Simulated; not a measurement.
# K2Li2O4H8, r2SCAN: a self-consistent calculation at fixed positions

Program: an electronic-structure code (development build), plane waves with its own PAW datasets. The cell is a known structure type with other elements put in, at an estimated volume. It was generated, and needn't be a real material.

## Input

Lengths are in Å, energies in eV and positions fractional. Keys for the starting density, mixing and convergence are left out.

```yaml
crystal:
  lattice:
    - [5.391349, 0.0, 0.0]
    - [2.640496, 6.226672, 0.0]
    - [1.111069, 3.053813, 6.075439]
  atoms:
    - { symbol: K, position: [0.25309, 0.13252, 0.22338] }
    - { symbol: K, position: [0.74691, 0.86748, 0.77662] }
    - { symbol: Li, position: [0.297, 0.406, 0.48] }
    - { symbol: Li, position: [0.703, 0.594, 0.52] }
    - { symbol: O, position: [0.985, 0.7067, 0.308] }
    - { symbol: O, position: [0.015, 0.2933, 0.692] }
    - { symbol: O, position: [0.606, 0.4825, 0.3072] }
    - { symbol: O, position: [0.394, 0.5175, 0.6928] }
    - { symbol: H, position: [0.979161, 0.710554, 0.167861] }
    - { symbol: H, position: [0.020839, 0.289446, 0.832139] }
    - { symbol: H, position: [0.071801, 0.81468, 0.287168] }
    - { symbol: H, position: [0.928199, 0.18532, 0.712832] }
    - { symbol: H, position: [0.564661, 0.62891, 0.172618] }
    - { symbol: H, position: [0.435339, 0.37109, 0.827382] }
    - { symbol: H, position: [0.72709, 0.363156, 0.263887] }
    - { symbol: H, position: [0.27291, 0.636844, 0.736113] }
kpoints:
  mp_grid: { grid: [4, 3, 3], shift: [0.5, 0.0, 0.0] }
magnetization:
  spin_polarized: false
scf:
  occupations: { method: fermi_dirac }
  lower_state_search: "off"
hamiltonian:
  pseudopotentials: { kind: paw }
  xc: r2scan
basis:
  ecutwfc: 500
```

## Result

- Free energy: -5896.3187 eV per cell, -368.5199 eV per atom (its zero depends on the PAW datasets)
- Energy extrapolated to zero smearing: -5896.2725 eV per cell
- Valence electrons: 56
- k-points at the start of the run: 18
- Spin: not polarised

Electrons near each atom are the smooth valence density's integral over a sphere (radii in Å: K 1.40, Li 1.40, O 0.95, H 0.66). The spheres may overlap, only waves up to 11 Å⁻¹ are summed, and the values aren't ionic charges.

| Atom | Electrons |
|---|---|
| K 1 | 7.87 |
| K 2 | 7.87 |
| Li 3 | 3.22 |
| Li 4 | 3.22 |
| O 5 | 6.05 |
| O 6 | 6.05 |
| O 7 | 6.05 |
| O 8 | 6.05 |
| H 9 | 1.07 |
| H 10 | 1.07 |
| H 11 | 1.08 |
| H 12 | 1.08 |
| H 13 | 1.08 |
| H 14 | 1.08 |
| H 15 | 1.07 |
| H 16 | 1.07 |

Long-wave Fourier components of the smooth valence density, as its integral over the cell times exp(-iG·r), in electrons:

| h k l | d, Å | Re | Im |
|---|---|---|---|
| 0 0 1 | 6.075 | -9.28 | 0.00 |
| 0 1 0 | 5.563 | -10.1 | 0.00 |
| 0 1 1 | 5.519 | 10.2 | 0.00 |
| 1 0 0 | 4.962 | 1.88 | 0.00 |
| 1 1 0 | 4.625 | -3.75 | 0.00 |
| 1 1 1 | 4.512 | -6.28 | 0.00 |
| 1 0 -1 | 3.897 | 4.45 | 0.00 |
| 1 0 1 | 3.792 | -3.95 | 0.00 |
| 0 1 -1 | 3.410 | 7.17 | 0.00 |
| 0 1 2 | 3.380 | -6.56 | 0.00 |
| 1 2 1 | 3.274 | 1.37 | 0.00 |
| 1 -1 -1 | 3.198 | 21.0 | 0.00 |
| 1 1 -1 | 3.185 | 0.59 | 0.00 |
| 1 -1 0 | 3.177 | 15.6 | 0.00 |

This state isn't known to be the ground state.
